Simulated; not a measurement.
# CI2H2, PBE: a self-consistent calculation at fixed positions

Program: an electronic-structure code (development build), plane waves with its own PAW datasets. The system is an isolated atom, molecule or cluster in a periodic box.

## Input

Lengths are in Å, energies in eV and positions fractional. Keys for the starting density, mixing and convergence are left out.

```yaml
crystal:
  lattice:
    - [10.563285, 0.0, 0.0]
    - [0.0, 10.935669, 0.0]
    - [0.0, 0.0, 9.625413]
  atoms:
    - { symbol: C, position: [0.453508653, 0.546065456, 0.519518739] }
    - { symbol: I, position: [0.626793108, 0.639501636, 0.559750312] }
    - { symbol: I, position: [0.455254715, 0.360498364, 0.59042894] }
    - { symbol: H, position: [0.42798492, 0.553038577, 0.40957106] }
    - { symbol: H, position: [0.373206892, 0.588498974, 0.574647976] }
kpoints:
  mp_grid: { grid: [1, 1, 1], shift: [0.0, 0.0, 0.0] }
magnetization:
  spin_polarized: false
scf:
  occupations: { method: fermi_dirac }
  lower_state_search: "off"
hamiltonian:
  pseudopotentials: { kind: paw }
  xc: pbe
basis:
  ecutwfc: 420
```

## Result

- Free energy: -15307.8580 eV per cell, -3061.5716 eV per atom (its zero depends on the PAW datasets)
- Energy extrapolated to zero smearing: -15307.8580 eV per cell
- Valence electrons: 40
- k-points at the start of the run: 1
- Spin: not polarised

Electrons near each atom are the smooth valence density's integral over a sphere (radii in Å: C 1.06, I 1.40, H 0.66). The spheres may overlap, only waves up to 11 Å⁻¹ are summed, and the values aren't ionic charges.

| Atom | Electrons |
|---|---|
| C 1 | 4.14 |
| I 2 | 15.12 |
| I 3 | 15.12 |
| H 4 | 0.86 |
| H 5 | 0.86 |

Long-wave Fourier components of the smooth valence density, as its integral over the cell times exp(-iG·r), in electrons:

| h k l | d, Å | Re | Im |
|---|---|---|---|
| 0 1 0 | 10.936 | -26.1 | 1.81 |
| 1 0 0 | 10.563 | -32.0 | 4.98 |
| 0 0 1 | 9.625 | -33.7 | 14.9 |
| 1 1 0 | 7.598 | 10.0 | -0.98 |
| 1 -1 0 | 7.598 | 32.1 | -3.95 |
| 0 1 1 | 7.225 | 24.0 | -11.9 |
| 0 1 -1 | 7.225 | 20.3 | 6.59 |
| 1 0 1 | 7.115 | 25.5 | -16.8 |
| 1 0 -1 | 7.115 | 28.4 | 7.41 |
| 1 1 1 | 5.964 | -10.3 | 5.05 |
| 1 1 -1 | 5.964 | -6.55 | -1.02 |
| 1 -1 1 | 5.964 | -23.6 | 14.7 |
| 1 -1 -1 | 5.964 | -30.9 | -9.30 |
| 0 2 0 | 5.468 | -1.33 | -2.92 |

This state isn't known to be the ground state.
